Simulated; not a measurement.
# NiNa3N, PBE: a self-consistent calculation at fixed positions

Program: an electronic-structure code (development build), plane waves with its own PAW datasets. The cell is a known structure type with other elements put in, then strained and with its atoms displaced. It was generated, and needn't be a real material.

## Input

Lengths are in Å, energies in eV and positions fractional. Keys for the starting density, mixing and convergence are left out.

```yaml
crystal:
  lattice:
    - [4.478485, 0.08007, 0.057483]
    - [0.08007, 4.588259, 0.043076]
    - [0.057483, 0.043076, 4.374644]
  atoms:
    - { symbol: Ni, position: [0.994682, 0.006556, 0.014951] }
    - { symbol: Na, position: [0.006997, 0.511197, 0.487376] }
    - { symbol: Na, position: [0.497286, 0.998941, 0.508205] }
    - { symbol: Na, position: [0.510236, 0.513699, 0.005349] }
    - { symbol: "N", position: [0.490895, 0.512372, 0.482844] }
kpoints:
  mp_grid: { grid: [4, 4, 4], shift: [0.0, 0.0, 0.0] }
magnetization:
  spin_polarized: false
scf:
  occupations: { method: gaussian, width: 0.1787 }
hamiltonian:
  pseudopotentials: { kind: paw }
  xc: pbe
basis:
  ecutwfc: 420
```

## Result

- Free energy: -10678.7224 eV per cell, -2135.7445 eV per atom (its zero depends on the PAW datasets)
- Energy extrapolated to zero smearing: -10678.6367 eV per cell
- Valence electrons: 50
- k-points at the start of the run: 36
- Spin: not polarised

Electrons near each atom are the smooth valence density's integral over a sphere (radii in Å: Ni 1.38, Na 1.40, N 1.02). The spheres may overlap, only waves up to 11 Å⁻¹ are summed, and the values aren't ionic charges.

| Atom | Electrons |
|---|---|
| Ni 1 | 17.05 |
| Na 2 | 8.57 |
| Na 3 | 8.50 |
| Na 4 | 8.63 |
| N 5 | 4.57 |

Long-wave Fourier components of the smooth valence density, as its integral over the cell times exp(-iG·r), in electrons:

| h k l | d, Å | Re | Im |
|---|---|---|---|
| 0 1 0 | 4.585 | 3.70 | 0.95 |
| 1 0 0 | 4.475 | 3.64 | 0.30 |
| 0 0 1 | 4.373 | 3.60 | -2.41 |
| 1 1 0 | 3.260 | 11.0 | -0.59 |
| 0 1 1 | 3.194 | 10.8 | -0.59 |
| 1 0 1 | 3.168 | 10.8 | -0.05 |
| 1 -1 0 | 3.148 | 10.7 | 1.43 |
| 0 1 -1 | 3.136 | 10.6 | -0.98 |
| 1 0 -1 | 3.089 | 10.6 | 3.07 |
| 1 1 1 | 2.655 | 28.6 | -3.10 |
| 1 1 -1 | 2.575 | 28.1 | 0.00 |
| 1 -1 1 | 2.561 | 28.3 | -0.61 |
| 1 -1 -1 | 2.549 | 28.0 | 2.42 |
| 0 2 0 | 2.293 | 31.5 | -3.10 |

This state isn't known to be the ground state.
